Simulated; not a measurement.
# CdSnNa2S4TeIBi, PBE: a self-consistent calculation at fixed positions

Program: an electronic-structure code (development build), plane waves with its own PAW datasets. The cell is a stack of two films. It was generated, and needn't be a real material.

## Input

Lengths are in Å, energies in eV and positions fractional. Keys for the starting density, mixing and convergence are left out.

```yaml
crystal:
  lattice:
    - [7.020598, 0.050905, -0.00014]
    - [-0.000389, 6.756052, -0.03844]
    - [-0.000137, -0.039568, 7.033887]
  atoms:
    - { symbol: Cd, position: [0.828002, 0.08488, 0.457247] }
    - { symbol: Sn, position: [0.833701, 0.589517, 0.138662] }
    - { symbol: Na, position: [0.375793, 0.041738, 0.132384] }
    - { symbol: Na, position: [0.362163, 0.545159, 0.451066] }
    - { symbol: S, position: [0.179165, 0.67483, 0.130214] }
    - { symbol: S, position: [0.731618, 0.245052, 0.158935] }
    - { symbol: S, position: [0.196576, 0.19719, 0.499099] }
    - { symbol: S, position: [0.720304, 0.709467, 0.414749] }
    - { symbol: Te, position: [0.213112, 0.903553, 0.828294] }
    - { symbol: I, position: [0.556945, 0.198493, 0.818327] }
    - { symbol: Bi, position: [0.877072, 0.485169, 0.809391] }
kpoints:
  mp_grid: { grid: [3, 3, 3], shift: [0.5, 0.5, 0.0] }
magnetization:
  spin_polarized: false
scf:
  occupations: { method: fermi_dirac }
  lower_state_search: "off"
hamiltonian:
  pseudopotentials: { kind: paw }
  xc: pbe
basis:
  ecutwfc: 420
```

## Result

- Free energy: -47749.3003 eV per cell, -4340.8455 eV per atom (its zero depends on the PAW datasets)
- Energy extrapolated to zero smearing: -47749.2311 eV per cell
- Valence electrons: 124
- k-points at the start of the run: 14
- Spin: not polarised

Electrons near each atom are the smooth valence density's integral over a sphere (radii in Å: Cd 1.40, Sn 1.40, Na 1.40, S 1.32, Te 1.40, I 1.40, Bi 1.40). The spheres may overlap, only waves up to 11 Å⁻¹ are summed, and the values aren't ionic charges.

| Atom | Electrons |
|---|---|
| Cd 1 | 18.63 |
| Sn 2 | 12.65 |
| Na 3 | 8.41 |
| Na 4 | 8.26 |
| S 5 | 5.28 |
| S 6 | 5.39 |
| S 7 | 5.13 |
| S 8 | 5.38 |
| Te 9 | 14.01 |
| I 10 | 15.10 |
| Bi 11 | 12.86 |

Long-wave Fourier components of the smooth valence density, as its integral over the cell times exp(-iG·r), in electrons:

| h k l | d, Å | Re | Im |
|---|---|---|---|
| 0 0 1 | 7.034 | 2.40 | 4.74 |
| 1 0 0 | 7.021 | 4.41 | 15.7 |
| 0 1 0 | 6.756 | 7.25 | -10.5 |
| 1 0 1 | 4.969 | 3.98 | -9.92 |
| 1 0 -1 | 4.969 | -11.4 | -4.34 |
| 0 1 -1 | 4.900 | -16.0 | 2.58 |
| 1 1 0 | 4.886 | 6.63 | 0.02 |
| 1 -1 0 | 4.851 | -22.9 | -23.7 |
| 0 1 1 | 4.845 | 1.93 | 11.6 |
| 1 1 -1 | 4.028 | -18.8 | -17.0 |
| 1 -1 1 | 4.008 | -6.67 | -55.8 |
| 1 1 1 | 3.997 | -15.4 | -7.53 |
| 1 -1 -1 | 3.978 | -41.7 | -30.9 |
| 0 0 2 | 3.517 | -0.41 | 16.1 |

This state isn't known to be the ground state.
